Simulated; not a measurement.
# Si2, a composed functional: a self-consistent calculation at fixed positions

Program: an electronic-structure code (development build), plane waves with its own PAW datasets. The system is an isolated atom, molecule or cluster in a periodic box.

## Input

Lengths are in Å, energies in eV and positions fractional. Keys for the starting density, mixing and convergence are left out.

```yaml
crystal:
  lattice:
    - [12.764199, 0.0, 0.0]
    - [0.0, 12.764199, 0.0]
    - [0.0, 0.0, 12.764199]
  atoms:
    - { symbol: Si, position: [0.5, 0.5, 0.413898232], spin: 0.5 }
    - { symbol: Si, position: [0.5, 0.5, 0.586101768], spin: 0.5 }
kpoints:
  mp_grid: { grid: [1, 1, 1], shift: [0.0, 0.0, 0.0] }
magnetization:
  spin_polarized: true
scf:
  occupations: { method: fermi_dirac }
hamiltonian:
  pseudopotentials: { kind: paw }
  xc: { exchange: r2scan, correlation: pbesol }
basis:
  ecutwfc: 500
total_charge: -1
```

## Result

- Free energy: -1280.1279 eV per cell, -640.0640 eV per atom (its zero depends on the PAW datasets)
- Energy extrapolated to zero smearing: -1280.1177 eV per cell
- Valence electrons: 9
- k-points at the start of the run: 1 (the crystal's symmetry wasn't imposed)
- Spin: collinear
- Total spin moment of the cell: about 1.0 μB

Electrons near each atom are the smooth valence density's integral over a sphere (radii in Å: Si 1.40). The spheres may overlap, only waves up to 11 Å⁻¹ are summed, and the values aren't ionic charges. The spin moments are the program's own, from other spheres that don't overlap.

| Atom | Electrons | Spin moment, μB |
|---|---|---|
| Si 1 | 3.03 | 0.10 |
| Si 2 | 3.03 | 0.10 |

Long-wave Fourier components of the smooth valence density, as its integral over the cell times exp(-iG·r), in electrons:

| h k l | d, Å | Re | Im |
|---|---|---|---|
| 0 0 1 | 12.764 | -6.92 | 0.00 |
| 0 1 0 | 12.764 | -8.24 | 0.00 |
| 1 0 0 | 12.764 | -8.24 | 0.00 |
| 0 1 1 | 9.026 | 6.35 | 0.00 |
| 0 1 -1 | 9.026 | 6.35 | 0.00 |
| 1 0 1 | 9.026 | 6.35 | 0.00 |
| 1 0 -1 | 9.026 | 6.35 | 0.00 |
| 1 1 0 | 9.026 | 7.66 | 0.00 |
| 1 -1 0 | 9.026 | 7.44 | 0.00 |
| 1 1 1 | 7.369 | -5.92 | 0.00 |
| 1 1 -1 | 7.369 | -5.92 | 0.00 |
| 1 -1 1 | 7.369 | -5.74 | 0.00 |
| 1 -1 -1 | 7.369 | -5.74 | 0.00 |
| 0 0 2 | 6.382 | 2.76 | 0.00 |

This state isn't known to be the ground state.
